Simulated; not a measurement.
# BiCsS2, PBE: a self-consistent calculation at fixed positions

Program: an electronic-structure code (development build), plane waves with its own PAW datasets. The cell is a known structure type with other elements put in, then strained and with its atoms displaced. It was generated, and needn't be a real material.

## Input

Lengths are in Å, energies in eV and positions fractional. Keys for the starting density, mixing and convergence are left out.

```yaml
crystal:
  lattice:
    - [2.320207, 3.780966, 0.051613]
    - [-1.909842, 3.544041, 0.012483]
    - [-0.067003, -2.375672, 7.718357]
  atoms:
    - { symbol: Bi, position: [0.952646, 0.055191, 0.998366] }
    - { symbol: Cs, position: [0.43975, 0.474771, 0.518996] }
    - { symbol: S, position: [0.713523, 0.775373, 0.2094] }
    - { symbol: S, position: [0.261359, 0.212427, 0.790422] }
kpoints:
  mp_grid: { grid: [5, 5, 3], shift: [0.0, 0.5, 0.0] }
magnetization:
  spin_polarized: false
scf:
  occupations: { method: fermi_dirac, width: 0.0349 }
  lower_state_search: "off"
hamiltonian:
  pseudopotentials: { kind: paw }
  xc: pbe
basis:
  ecutwfc: 420
```

## Result

- Free energy: -19873.9910 eV per cell, -4968.4977 eV per atom (its zero depends on the PAW datasets)
- Energy extrapolated to zero smearing: -19873.9910 eV per cell
- Valence electrons: 36
- k-points at the start of the run: 38
- Spin: not polarised

Electrons near each atom are the smooth valence density's integral over a sphere (radii in Å: Bi 1.40, Cs 1.40, S 1.32). The spheres may overlap, only waves up to 11 Å⁻¹ are summed, and the values aren't ionic charges.

| Atom | Electrons |
|---|---|
| Bi 1 | 12.56 |
| Cs 2 | 6.74 |
| S 3 | 5.22 |
| S 4 | 5.28 |

Long-wave Fourier components of the smooth valence density, as the integral over the cell of the density times exp(-iG·r), in electrons:

| h k l | d, Å | Re | Im |
|---|---|---|---|
| 0 0 1 | 7.738 | 8.64 | 1.01 |
| 0 0 2 | 3.869 | 7.51 | -0.85 |
| 1 0 0 | 3.799 | 3.99 | 1.06 |
| 1 0 -1 | 3.616 | 5.57 | 4.05 |
| 1 1 -1 | 3.592 | 3.90 | -3.24 |
| 1 1 0 | 3.493 | 5.72 | 0.78 |
| 0 1 0 | 3.440 | 5.85 | -3.54 |
| 0 1 -1 | 3.341 | 6.02 | -2.24 |
| 1 0 1 | 3.235 | 17.0 | 3.88 |
| 1 1 -2 | 3.065 | 14.9 | 2.20 |
| 0 1 1 | 2.977 | 15.5 | -2.19 |
| 1 0 -2 | 2.923 | 3.25 | 0.33 |
| 1 1 1 | 2.889 | 4.01 | -1.54 |
| 0 1 -2 | 2.794 | 1.49 | -3.70 |

This state isn't known to be the ground state.
